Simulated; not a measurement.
# P2Zn2K2, PBE: a self-consistent calculation at fixed positions

Program: an electronic-structure code (development build), plane waves with its own PAW datasets. The cell matches entry 7221374 of the Crystallography Open Database, at 0.984 times its volume per atom.

## Input

Lengths are in Å, energies in eV and positions fractional. Keys for the starting density, mixing and convergence are left out.

```yaml
crystal:
  lattice:
    - [2.03393, 3.522866, 0.0]
    - [-2.03393, 3.522866, 0.0]
    - [0.0, 0.0, 10.085111]
  atoms:
    - { symbol: P, position: [0.3333, 0.3334, 0.25] }
    - { symbol: P, position: [0.6666, 0.6667, 0.75] }
    - { symbol: Zn, position: [0.3333, 0.3334, 0.75] }
    - { symbol: Zn, position: [0.6666, 0.6667, 0.25] }
    - { symbol: K, position: [0.0, 0.0, 0.0] }
    - { symbol: K, position: [0.0, 0.0, 0.5] }
kpoints:
  mp_grid: { grid: [5, 5, 2], shift: [0.0, 0.0, 0.5] }
magnetization:
  spin_polarized: false
scf:
  occupations: { method: fermi_dirac }
  lower_state_search: "off"
hamiltonian:
  pseudopotentials: { kind: paw }
  xc: pbe
basis:
  ecutwfc: 420
```

## Result

- Free energy: -11227.7961 eV per cell, -1871.2994 eV per atom (its zero depends on the PAW datasets)
- Energy extrapolated to zero smearing: -11227.7958 eV per cell
- Valence electrons: 52
- k-points at the start of the run: 9
- Spin: not polarised

Electrons near each atom are the smooth valence density's integral over a sphere (radii in Å: P 1.39, Zn 1.40, K 1.40). The spheres may overlap, only waves up to 11 Å⁻¹ are summed, and the values aren't ionic charges.

| Atom | Electrons |
|---|---|
| P 1 | 4.55 |
| P 2 | 4.55 |
| Zn 3 | 11.43 |
| Zn 4 | 11.43 |
| K 5 | 7.85 |
| K 6 | 7.85 |

Long-wave Fourier components of the smooth valence density, as its integral over the cell times exp(-iG·r), in electrons:

| h k l | d, Å | Re | Im |
|---|---|---|---|
| 0 0 2 | 5.043 | -14.1 | 0.00 |
| 0 1 0 | 3.523 | -0.09 | 0.00 |
| 1 0 0 | 3.523 | -0.09 | 0.00 |
| 1 1 0 | 3.523 | -0.08 | 0.00 |
| 0 1 1 | 3.326 | 11.4 | 0.00 |
| 0 1 -1 | 3.326 | -11.4 | 0.00 |
| 1 0 1 | 3.326 | 11.4 | 0.00 |
| 1 0 -1 | 3.326 | -11.4 | 0.00 |
| 1 1 1 | 3.326 | -11.4 | 0.00 |
| 1 1 -1 | 3.326 | 11.4 | 0.00 |
| 0 1 2 | 2.888 | 19.7 | 0.00 |
| 0 1 -2 | 2.888 | 19.7 | 0.00 |
| 1 0 2 | 2.888 | 19.7 | 0.00 |
| 1 0 -2 | 2.888 | 19.7 | 0.00 |

This state isn't known to be the ground state.
